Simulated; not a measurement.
# Ag2Co2S4, r2SCAN +U: a self-consistent calculation at fixed positions

Program: an electronic-structure code (development build), plane waves with its own PAW datasets. The cell is a known structure type with other elements put in, at an estimated volume. It was generated, and needn't be a real material.

## Input

Lengths are in Å, energies in eV and positions fractional. Keys for the starting density, mixing and convergence are left out.

```yaml
crystal:
  lattice:
    - [0.0, 5.59725265, 0.0]
    - [5.59725265, 0.0, 0.0]
    - [2.79862632, 2.79862632, -5.0419501]
  atoms:
    - { symbol: Ag, position: [0.0, 0.0, 0.0] }
    - { symbol: Ag, position: [0.75, 0.25, 0.5] }
    - { symbol: Co, position: [0.5, 0.5, 0.0] }
    - { symbol: Co, position: [0.25, 0.75, 0.5] }
    - { symbol: S, position: [0.375, 0.425, 0.75] }
    - { symbol: S, position: [0.575, 0.125, 0.25] }
    - { symbol: S, position: [0.875, 0.825, 0.75] }
    - { symbol: S, position: [0.175, 0.625, 0.25] }
kpoints:
  mp_grid: { grid: [4, 4, 4], shift: [0.0, 0.0, 0.5] }
magnetization:
  spin_polarized: true
scf:
  occupations: { method: cold, width: 0.1878 }
hamiltonian:
  pseudopotentials: { kind: paw }
  xc: r2scan
  hubbard:
    projectors: all-electron-ortho-atomic
    sites: [{ species: Co, l: d, u_eff: 5.57 }]
total_charge: -1
basis:
  ecutwfc: 500
```

## Result

- Free energy: -29084.0989 eV per cell, -3635.5124 eV per atom (its zero depends on the PAW datasets)
- Energy extrapolated to zero smearing: -29084.1011 eV per cell
- Valence electrons: 97
- k-points at the start of the run: 11
- Spin: collinear
- Total spin moment of the cell: about 5.0 μB

Electrons near each atom are the smooth valence density's integral over a sphere (radii in Å: Ag 1.40, Co 1.39, S 1.32). The spheres may overlap, only waves up to 11 Å⁻¹ are summed, and the values aren't ionic charges. The spin moments are the program's own, from other spheres that don't overlap.

| Atom | Electrons | Spin moment, μB |
|---|---|---|
| Ag 1 | 18.14 | -0.06 |
| Ag 2 | 18.14 | -0.06 |
| Co 3 | 16.90 | 2.43 |
| Co 4 | 16.90 | 2.43 |
| S 5 | 5.63 | -0.04 |
| S 6 | 5.63 | -0.04 |
| S 7 | 5.63 | -0.04 |
| S 8 | 5.63 | -0.04 |

Long-wave Fourier components of the smooth valence density, as its integral over the cell times exp(-iG·r), in electrons:

| h k l | d, Å | Re | Im |
|---|---|---|---|
| 0 1 0 | 4.894 | -0.72 | 0.72 |
| 0 1 1 | 4.894 | -0.72 | -0.72 |
| 1 0 0 | 4.894 | -0.72 | -0.72 |
| 1 0 1 | 4.894 | -0.72 | 0.72 |
| 1 -1 1 | 3.113 | 51.3 | 10.8 |
| 1 -1 -1 | 3.113 | 51.3 | -10.8 |
| 1 1 0 | 3.113 | 51.3 | 10.8 |
| 1 1 2 | 3.113 | 51.3 | -10.8 |
| 0 1 2 | 2.882 | 1.18 | -1.18 |
| 0 1 -1 | 2.882 | 1.18 | 1.18 |
| 1 0 2 | 2.882 | 1.18 | 1.18 |
| 1 0 -1 | 2.882 | 1.18 | -1.18 |
| 0 2 1 | 2.799 | 39.7 | 0.00 |
| 2 0 1 | 2.799 | 39.7 | 0.00 |

This state isn't known to be the ground state.
